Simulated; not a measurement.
# CuN2Ca2I2, a composed functional: a self-consistent calculation at fixed positions

Program: an electronic-structure code (development build), plane waves with its own PAW datasets. The cell is a known structure type with other elements put in, at an estimated volume. It was generated, and needn't be a real material.

## Input

Lengths are in Å, energies in eV and positions fractional. Keys for the starting density, mixing and convergence are left out.

```yaml
crystal:
  lattice:
    - [0.0, 4.135496, 0.0]
    - [4.135496, 0.0, 0.0]
    - [2.067748, 2.067748, -9.212284]
  atoms:
    - { symbol: Cu, position: [0.0, 0.0, 0.0] }
    - { symbol: "N", position: [0.5, 0.0, 0.0] }
    - { symbol: "N", position: [0.0, 0.5, 0.0] }
    - { symbol: Ca, position: [0.4097, 0.4097, 0.1806] }
    - { symbol: Ca, position: [0.5903, 0.5903, 0.8194] }
    - { symbol: I, position: [0.1707, 0.1707, 0.6586] }
    - { symbol: I, position: [0.8293, 0.8293, 0.3414] }
kpoints:
  mp_grid: { grid: [3, 3, 1], shift: [0, 0, 0] }
magnetization:
  spin_polarized: false
scf:
  occupations: { method: fermi_dirac }
hamiltonian:
  pseudopotentials: { kind: paw }
  xc: { preset: r2scan0, exx: 0.298 }
basis:
  ecutwfc: 500
```

## Result

The hybrid ran on the mesh above. Its free energy and density were then corrected to a 5×5×2 mesh, by adding the change that an r2SCAN run showed between the two meshes.

- Free energy: -26099.9503 eV per cell, -3728.5643 eV per atom (its zero depends on the PAW datasets)
- Valence electrons: 83
- k-points at the start of the run: 4
- Spin: not polarised

Electrons near each atom are the smooth valence density's integral over a sphere (radii in Å: Cu 1.40, N 1.02, Ca 1.40, I 1.40). The spheres may overlap, only waves up to 11 Å⁻¹ are summed, and the values aren't ionic charges.

| Atom | Electrons |
|---|---|
| Cu 1 | 18.65 |
| N 2 | 4.60 |
| N 3 | 4.60 |
| Ca 4 | 8.34 |
| Ca 5 | 8.34 |
| I 6 | 15.19 |
| I 7 | 15.19 |

Long-wave Fourier components of the smooth valence density, as its integral over the cell times exp(-iG·r), in electrons:

| h k l | d, Å | Re | Im |
|---|---|---|---|
| 0 0 1 | 9.212 | 18.4 | 0.00 |
| 0 0 2 | 4.606 | 4.95 | 0.00 |
| 0 1 0 | 4.035 | 16.5 | 0.00 |
| 0 1 1 | 4.035 | 16.5 | 0.00 |
| 1 0 0 | 4.035 | 16.5 | 0.00 |
| 1 0 1 | 4.035 | 16.5 | 0.00 |
| 0 1 2 | 3.430 | -5.76 | 0.00 |
| 0 1 -1 | 3.430 | -5.76 | 0.00 |
| 1 0 2 | 3.430 | -5.76 | 0.00 |
| 1 0 -1 | 3.430 | -5.76 | 0.00 |
| 0 0 3 | 3.071 | 30.7 | 0.00 |
| 1 1 1 | 2.924 | 38.2 | 0.00 |
| 1 -1 0 | 2.924 | 38.2 | 0.00 |
| 1 1 0 | 2.787 | 1.80 | 0.00 |

This state isn't known to be the ground state.
